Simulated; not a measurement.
# MnF, HSE06: a self-consistent calculation at fixed positions

Program: an electronic-structure code (development build), plane waves with its own PAW datasets. The cell is a known structure type with other elements put in, at an estimated volume. It was generated, and needn't be a real material.

## Input

Lengths are in Å, energies in eV and positions fractional. Keys for the starting density, mixing and convergence are left out.

```yaml
crystal:
  lattice:
    - [2.851116, 0.0, 0.0]
    - [0.0, 2.851116, 0.0]
    - [0.0, 0.0, 2.851116]
  atoms:
    - { symbol: Mn, position: [0.0, 0.0, 0.0] }
    - { symbol: F, position: [0.5, 0.5, 0.5] }
kpoints:
  mp_grid: { grid: [4, 4, 4], shift: [0, 0, 0] }
magnetization:
  spin_polarized: false
scf:
  occupations: { method: fermi_dirac }
hamiltonian:
  pseudopotentials: { kind: paw }
  xc: hse06
basis:
  ecutwfc: 420
```

## Result

The hybrid ran on the mesh above. Its free energy and density were then corrected to a 6×6×6 mesh, by adding the change that a PBE run showed between the two meshes.

- Free energy: -4700.5824 eV per cell, -2350.2912 eV per atom (its zero depends on the PAW datasets)
- Valence electrons: 22
- k-points at the start of the run: 10
- Spin: not polarised

Electrons near each atom are the smooth valence density's integral over a sphere (radii in Å: Mn 1.40, F 0.96). The spheres may overlap, only waves up to 11 Å⁻¹ are summed, and the values aren't ionic charges.

| Atom | Electrons |
|---|---|
| Mn 1 | 13.94 |
| F 2 | 6.67 |

Long-wave Fourier components of the smooth valence density, as its integral over the cell times exp(-iG·r), in electrons:

| h k l | d, Å | Re | Im |
|---|---|---|---|
| 0 0 1 | 2.851 | 4.78 | 0.00 |
| 0 1 0 | 2.851 | 4.78 | 0.00 |
| 1 0 0 | 2.851 | 4.78 | 0.00 |
| 0 1 1 | 2.016 | 11.6 | 0.00 |
| 0 1 -1 | 2.016 | 11.6 | 0.00 |
| 1 0 1 | 2.016 | 11.6 | 0.00 |
| 1 0 -1 | 2.016 | 11.6 | 0.00 |
| 1 1 0 | 2.016 | 11.6 | 0.00 |
| 1 -1 0 | 2.016 | 11.6 | 0.00 |
| 1 1 1 | 1.646 | 2.92 | 0.00 |
| 1 1 -1 | 1.646 | 2.92 | 0.00 |
| 1 -1 1 | 1.646 | 2.92 | 0.00 |
| 1 -1 -1 | 1.646 | 2.92 | 0.00 |
| 0 0 2 | 1.426 | 7.47 | 0.00 |

A later search on this cell and these settings reached a state 508 meV per atom lower, so the state above isn't the ground state.
